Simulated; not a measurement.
# B2Se2Ti2, r2SCAN50: a self-consistent calculation at fixed positions

Program: an electronic-structure code (development build), plane waves with its own PAW datasets. The cell is a known structure type with other elements put in, at an estimated volume. It was generated, and needn't be a real material.

## Input

Lengths are in Å, energies in eV and positions fractional. Keys for the starting density, mixing and convergence are left out.

```yaml
crystal:
  lattice:
    - [3.319022, 0.0, 0.0]
    - [0.0, 3.319022, 0.0]
    - [0.0, 0.0, 7.656464]
  atoms:
    - { symbol: B, position: [0.0, 0.0, 0.0], spin: 0.0 }
    - { symbol: B, position: [0.5, 0.5, 0.0], spin: 0.0 }
    - { symbol: Se, position: [0.5, 0.0, 0.6219], spin: 0.0 }
    - { symbol: Se, position: [0.0, 0.5, 0.3781], spin: 0.0 }
    - { symbol: Ti, position: [0.5, 0.0, 0.2574], spin: 1.0 }
    - { symbol: Ti, position: [0.0, 0.5, 0.7426], spin: 1.0 }
kpoints:
  mp_grid: { grid: [3, 3, 1], shift: [0, 0, 0] }
magnetization:
  spin_polarized: true
scf:
  occupations: { method: gaussian, width: 0.14 }
hamiltonian:
  pseudopotentials: { kind: paw }
  xc: r2scan50
basis:
  ecutwfc: 500
```

## Result

The hybrid ran on the mesh above. Its free energy and density were then corrected to a 5×5×3 mesh, by adding the change that an r2SCAN run showed between the two meshes.

- Free energy: -16271.2980 eV per cell, -2711.8830 eV per atom (its zero depends on the PAW datasets)
- Valence electrons: 62
- Spin: collinear, with every site's spin moment under 0.01 μB

Electrons near each atom are the smooth valence density's integral over a sphere (radii in Å: B 1.15, Se 1.40, Ti 1.40). The spheres may overlap, only waves up to 11 Å⁻¹ are summed, and the values aren't ionic charges.

| Atom | Electrons |
|---|---|
| B 1 | 2.34 |
| B 2 | 2.34 |
| Se 3 | 15.40 |
| Se 4 | 15.40 |
| Ti 5 | 11.00 |
| Ti 6 | 11.00 |

Long-wave Fourier components of the smooth valence density, as its integral over the cell times exp(-iG·r), in electrons:

| h k l | d, Å | Re | Im |
|---|---|---|---|
| 0 0 1 | 7.657 | -17.2 | 0.00 |
| 0 0 2 | 3.828 | -12.4 | 0.00 |
| 0 1 1 | 3.045 | 0.00 | 0.79 |
| 0 1 -1 | 3.045 | 0.00 | -0.79 |
| 1 0 1 | 3.045 | 0.00 | -0.79 |
| 1 0 -1 | 3.045 | 0.00 | 0.79 |
| 0 0 3 | 2.552 | 16.2 | 0.00 |
| 0 1 2 | 2.508 | 0.00 | -18.0 |
| 0 1 -2 | 2.508 | 0.00 | 18.0 |
| 1 0 2 | 2.508 | 0.00 | 18.0 |
| 1 0 -2 | 2.508 | 0.00 | -18.0 |
| 1 1 0 | 2.347 | -28.0 | 0.00 |
| 1 -1 0 | 2.347 | -28.0 | 0.00 |
| 1 1 1 | 2.244 | 14.3 | 0.00 |

This state isn't known to be the ground state.
